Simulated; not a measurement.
# AgCd, r2SCAN with spin-orbit coupling: a self-consistent calculation at fixed positions

Program: an electronic-structure code (development build), plane waves with its own PAW datasets. The cell is a known structure type with other elements put in, at an estimated volume. It was generated, and needn't be a real material.

## Input

Lengths are in Å, energies in eV and positions fractional. Keys for the starting density, mixing and convergence are left out.

```yaml
crystal:
  lattice:
    - [3.312631, 0.0, 0.0]
    - [0.0, 3.312631, 0.0]
    - [0.0, 0.0, 3.312631]
  atoms:
    - { symbol: Ag, position: [0.0, 0.0, 0.0] }
    - { symbol: Cd, position: [0.5, 0.5, 0.5] }
kpoints:
  mp_grid: { grid: [5, 5, 5], shift: [0.0, 0.0, 0.0] }
magnetization:
  noncollinear: true
  spin_orbit: true
scf:
  occupations: { method: fermi_dirac }
hamiltonian:
  pseudopotentials: { kind: paw_fr }
  xc: r2scan
basis:
  ecutwfc: 500
```

## Result

- Free energy: -15856.5193 eV per cell, -7928.2597 eV per atom (its zero depends on the PAW datasets)
- Energy extrapolated to zero smearing: -15856.5117 eV per cell
- Valence electrons: 39
- k-points at the start of the run: 10
- Spin: spinor wavefunctions, with every site's spin moment under 0.01 μB

Electrons near each atom are the smooth valence density's integral over a sphere (radii in Å: Ag 1.40, Cd 1.40). The spheres may overlap, only waves up to 11 Å⁻¹ are summed, and the values aren't ionic charges.

| Atom | Electrons |
|---|---|
| Ag 1 | 18.14 |
| Cd 2 | 18.82 |

Long-wave Fourier components of the smooth valence density, as its integral over the cell times exp(-iG·r), in electrons:

| h k l | d, Å | Re | Im |
|---|---|---|---|
| 0 0 1 | 3.313 | -0.81 | 0.00 |
| 0 1 0 | 3.313 | -0.81 | 0.00 |
| 1 0 0 | 3.313 | -0.81 | 0.00 |
| 0 1 1 | 2.342 | 21.1 | 0.00 |
| 0 1 -1 | 2.342 | 21.1 | 0.00 |
| 1 0 1 | 2.342 | 21.1 | 0.00 |
| 1 0 -1 | 2.342 | 21.1 | 0.00 |
| 1 1 0 | 2.342 | 21.1 | 0.00 |
| 1 -1 0 | 2.342 | 21.1 | 0.00 |
| 1 1 1 | 1.913 | -0.88 | 0.00 |
| 1 1 -1 | 1.913 | -0.88 | 0.00 |
| 1 -1 1 | 1.913 | -0.88 | 0.00 |
| 1 -1 -1 | 1.913 | -0.88 | 0.00 |
| 0 0 2 | 1.656 | 13.2 | 0.00 |

This state isn't known to be the ground state.
